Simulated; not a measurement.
# Co10Ho2, PBE: a self-consistent calculation at fixed positions

Program: an electronic-structure code (development build), plane waves with its own PAW datasets. The cell is a known structure type with other elements put in, at an estimated volume. It was generated, and needn't be a real material.

## Input

Lengths are in Å, energies in eV and positions fractional. Keys for the starting density, mixing and convergence are left out.

```yaml
crystal:
  lattice:
    - [4.97720191, 0.0, 4.00432136]
    - [-2.48860146, 4.31038658, 0.0]
    - [4.97720191, 0.0, -4.00432136]
  atoms:
    - { symbol: Co, position: [0.16665, 0.6667, 0.16665] }
    - { symbol: Co, position: [0.66665, 0.6667, 0.66665] }
    - { symbol: Co, position: [0.3333, 0.3333, 0.3333] }
    - { symbol: Co, position: [0.8333, 0.3333, 0.8333] }
    - { symbol: Ho, position: [0.0, 0.0, 0.0] }
    - { symbol: Ho, position: [0.5, 0.0, 0.5] }
    - { symbol: Co, position: [0.0, 0.0, 0.5] }
    - { symbol: Co, position: [0.5, 0.0, 0.0] }
    - { symbol: Co, position: [0.0, 0.5, 0.5] }
    - { symbol: Co, position: [0.5, 0.5, 0.0] }
    - { symbol: Co, position: [0.25, 0.5, 0.75] }
    - { symbol: Co, position: [0.75, 0.5, 0.25] }
kpoints:
  mp_grid: { grid: [3, 4, 3], shift: [0.0, 0.5, 0.0] }
magnetization:
  spin_polarized: true
scf:
  occupations: { method: fermi_dirac }
hamiltonian:
  pseudopotentials: { kind: paw }
  xc: pbe
basis:
  ecutwfc: 420
```

## Result

- Free energy: -73901.1431 eV per cell, -6158.4286 eV per atom (its zero depends on the PAW datasets)
- Energy extrapolated to zero smearing: -73900.7790 eV per cell
- Valence electrons: 212
- k-points at the start of the run: 18 (the crystal's symmetry wasn't imposed)
- Spin: collinear

Electrons near each atom are the smooth valence density's integral over a sphere (radii in Å: Co 1.39, Ho 1.40). The spheres may overlap, only waves up to 11 Å⁻¹ are summed, and the values aren't ionic charges. The spin moments are the program's own, from other spheres that don't overlap.

| Atom | Electrons | Spin moment, μB |
|---|---|---|
| Co 1 | 16.78 | 1.66 |
| Co 2 | 16.78 | 1.66 |
| Co 3 | 16.78 | 1.66 |
| Co 4 | 16.78 | 1.66 |
| Ho 5 | 18.94 | 3.58 |
| Ho 6 | 18.94 | 3.58 |
| Co 7 | 16.84 | 1.66 |
| Co 8 | 16.84 | 1.66 |
| Co 9 | 16.84 | 1.66 |
| Co 10 | 16.84 | 1.66 |
| Co 11 | 16.84 | 1.66 |
| Co 12 | 16.84 | 1.66 |

Long-wave Fourier components of the smooth valence density, as its integral over the cell times exp(-iG·r), in electrons:

| h k l | d, Å | Re | Im |
|---|---|---|---|
| 0 1 0 | 4.310 | -25.2 | 0.00 |
| 1 -1 1 | 4.310 | -25.2 | -0.01 |
| 1 0 1 | 4.310 | -25.2 | -0.01 |
| 1 0 -1 | 4.004 | 3.51 | 0.00 |
| 1 1 -1 | 2.934 | 26.6 | 0.00 |
| 1 -1 -1 | 2.934 | 26.6 | 0.00 |
| 0 1 -2 | 2.934 | 26.6 | 0.01 |
| 2 -1 0 | 2.934 | 26.6 | -0.01 |
| 0 0 2 | 2.934 | 26.6 | -0.01 |
| 2 0 0 | 2.934 | 26.6 | -0.01 |
| 1 -2 1 | 2.489 | 45.7 | 0.01 |
| 1 1 1 | 2.489 | 45.7 | 0.01 |
| 2 -1 2 | 2.489 | 45.7 | 0.03 |
| 0 2 0 | 2.155 | 60.7 | 0.00 |

This state isn't known to be the ground state. An open f shell has many self-consistent states, and a run often ends in a higher one.
